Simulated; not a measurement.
# Ir2Li2Sn8, r2SCAN: a self-consistent calculation at fixed positions

Program: an electronic-structure code (development build), plane waves with its own PAW datasets. The cell matches entry 1529009 of the Crystallography Open Database, at 1.006 times its volume per atom.

## Input

Lengths are in Å, energies in eV and positions fractional. Keys for the starting density, mixing and convergence are left out.

```yaml
crystal:
  lattice:
    - [-3.28409617, 3.28409617, 5.65332195]
    - [3.28409617, -3.28409617, 5.65332195]
    - [3.28409617, 3.28409617, -5.65332195]
  atoms:
    - { symbol: Ir, position: [0.25, 0.25, 0.0] }
    - { symbol: Ir, position: [0.75, 0.75, 0.0] }
    - { symbol: Li, position: [0.0, 0.0, 0.0] }
    - { symbol: Li, position: [0.5, 0.5, 0.0] }
    - { symbol: Sn, position: [0.7095, 0.5245, 0.5] }
    - { symbol: Sn, position: [0.5245, 0.0245, 0.815] }
    - { symbol: Sn, position: [0.0245, 0.2095, 0.5] }
    - { symbol: Sn, position: [0.2095, 0.7095, 0.185] }
    - { symbol: Sn, position: [0.7905, 0.2905, 0.815] }
    - { symbol: Sn, position: [0.9755, 0.7905, 0.5] }
    - { symbol: Sn, position: [0.4755, 0.9755, 0.185] }
    - { symbol: Sn, position: [0.2905, 0.4755, 0.5] }
kpoints:
  mp_grid: { grid: [3, 3, 4], shift: [0.5, 0.5, 0.5] }
magnetization:
  spin_polarized: false
scf:
  occupations: { method: gaussian, width: 0.0299 }
  lower_state_search: "off"
hamiltonian:
  pseudopotentials: { kind: paw }
  xc: r2scan
basis:
  ecutwfc: 500
```

## Result

- Free energy: -72620.1095 eV per cell, -6051.6758 eV per atom (its zero depends on the PAW datasets)
- Energy extrapolated to zero smearing: -72620.1075 eV per cell
- Valence electrons: 152
- k-points at the start of the run: 12
- Spin: not polarised

Electrons near each atom are the smooth valence density's integral over a sphere (radii in Å: Ir 1.40, Li 1.40, Sn 1.40). The spheres may overlap, only waves up to 11 Å⁻¹ are summed, and the values aren't ionic charges.

| Atom | Electrons |
|---|---|
| Ir 1 | 16.03 |
| Ir 2 | 16.03 |
| Li 3 | 2.87 |
| Li 4 | 2.87 |
| Sn 5 | 12.30 |
| Sn 6 | 12.31 |
| Sn 7 | 12.30 |
| Sn 8 | 12.31 |
| Sn 9 | 12.31 |
| Sn 10 | 12.30 |
| Sn 11 | 12.31 |
| Sn 12 | 12.30 |

Long-wave Fourier components of the smooth valence density, as its integral over the cell times exp(-iG·r), in electrons:

| h k l | d, Å | Re | Im |
|---|---|---|---|
| 1 1 -1 | 5.653 | -33.5 | 0.00 |
| 0 0 1 | 4.644 | 5.56 | 0.00 |
| 1 -1 0 | 4.644 | 5.54 | 0.00 |
| 0 2 -1 | 3.589 | -17.0 | 0.00 |
| 1 1 0 | 3.589 | -17.0 | 0.00 |
| 1 1 -2 | 3.589 | -17.0 | 0.00 |
| 2 0 -1 | 3.589 | -17.0 | 0.00 |
| 1 -1 1 | 3.284 | -2.06 | 0.00 |
| 1 -1 -1 | 3.284 | -2.06 | 0.00 |
| 0 1 1 | 2.843 | 32.0 | 0.00 |
| 0 1 -2 | 2.843 | -32.0 | 0.00 |
| 1 0 1 | 2.843 | -32.0 | 0.00 |
| 1 0 -2 | 2.843 | 32.0 | 0.00 |
| 1 -2 0 | 2.843 | -32.0 | 0.00 |

This state isn't known to be the ground state.
